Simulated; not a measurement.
# LuS2Cs, PBE: a self-consistent calculation at fixed positions

Program: an electronic-structure code (development build), plane waves with its own PAW datasets. The cell is a known structure type with other elements put in, at an estimated volume. It was generated, and needn't be a real material.

## Input

Lengths are in Å, energies in eV and positions fractional. Keys for the starting density, mixing and convergence are left out.

```yaml
crystal:
  lattice:
    - [1.995856, 3.456916, 0.0]
    - [-1.995856, 3.456916, 0.0]
    - [0.0, -2.304611, 7.614027]
  atoms:
    - { symbol: Lu, position: [0.5, 0.5, 0.5] }
    - { symbol: S, position: [0.2303, 0.2303, 0.6909] }
    - { symbol: S, position: [0.7697, 0.7697, 0.3091] }
    - { symbol: Cs, position: [0.0, 0.0, 0.0] }
kpoints:
  mp_grid: { grid: [5, 5, 3], shift: [0.0, 0.0, 0.0] }
magnetization:
  spin_polarized: false
scf:
  occupations: { method: fermi_dirac }
  lower_state_search: "off"
hamiltonian:
  pseudopotentials: { kind: paw }
  xc: pbe
basis:
  ecutwfc: 420
```

## Result

- Free energy: -22214.3437 eV per cell, -5553.5859 eV per atom (its zero depends on the PAW datasets)
- Energy extrapolated to zero smearing: -22214.3437 eV per cell
- Valence electrons: 46
- k-points at the start of the run: 24
- Spin: not polarised

Electrons near each atom are the smooth valence density's integral over a sphere (radii in Å: Lu 1.40, S 1.32, Cs 1.40). The spheres may overlap, only waves up to 11 Å⁻¹ are summed, and the values aren't ionic charges.

| Atom | Electrons |
|---|---|
| Lu 1 | 22.80 |
| S 2 | 5.42 |
| S 3 | 5.42 |
| Cs 4 | 6.74 |

Long-wave Fourier components of the smooth valence density, as its integral over the cell times exp(-iG·r), in electrons:

| h k l | d, Å | Re | Im |
|---|---|---|---|
| 0 0 1 | 7.614 | -19.7 | 0.00 |
| 0 0 2 | 3.807 | 18.1 | 0.00 |
| 0 1 0 | 3.418 | -13.7 | 0.00 |
| 1 0 0 | 3.418 | -13.7 | 0.00 |
| 1 1 -1 | 3.418 | -13.7 | 0.00 |
| 0 1 -1 | 3.309 | 15.5 | 0.00 |
| 1 0 -1 | 3.309 | 15.5 | 0.00 |
| 1 1 0 | 3.309 | 15.5 | 0.00 |
| 0 1 1 | 2.957 | 24.6 | 0.00 |
| 1 0 1 | 2.957 | 24.6 | 0.00 |
| 1 1 -2 | 2.957 | 24.6 | 0.00 |
| 1 1 1 | 2.757 | -11.2 | 0.00 |
| 0 1 -2 | 2.757 | -11.2 | 0.00 |
| 1 0 -2 | 2.757 | -11.2 | 0.00 |

This state isn't known to be the ground state.
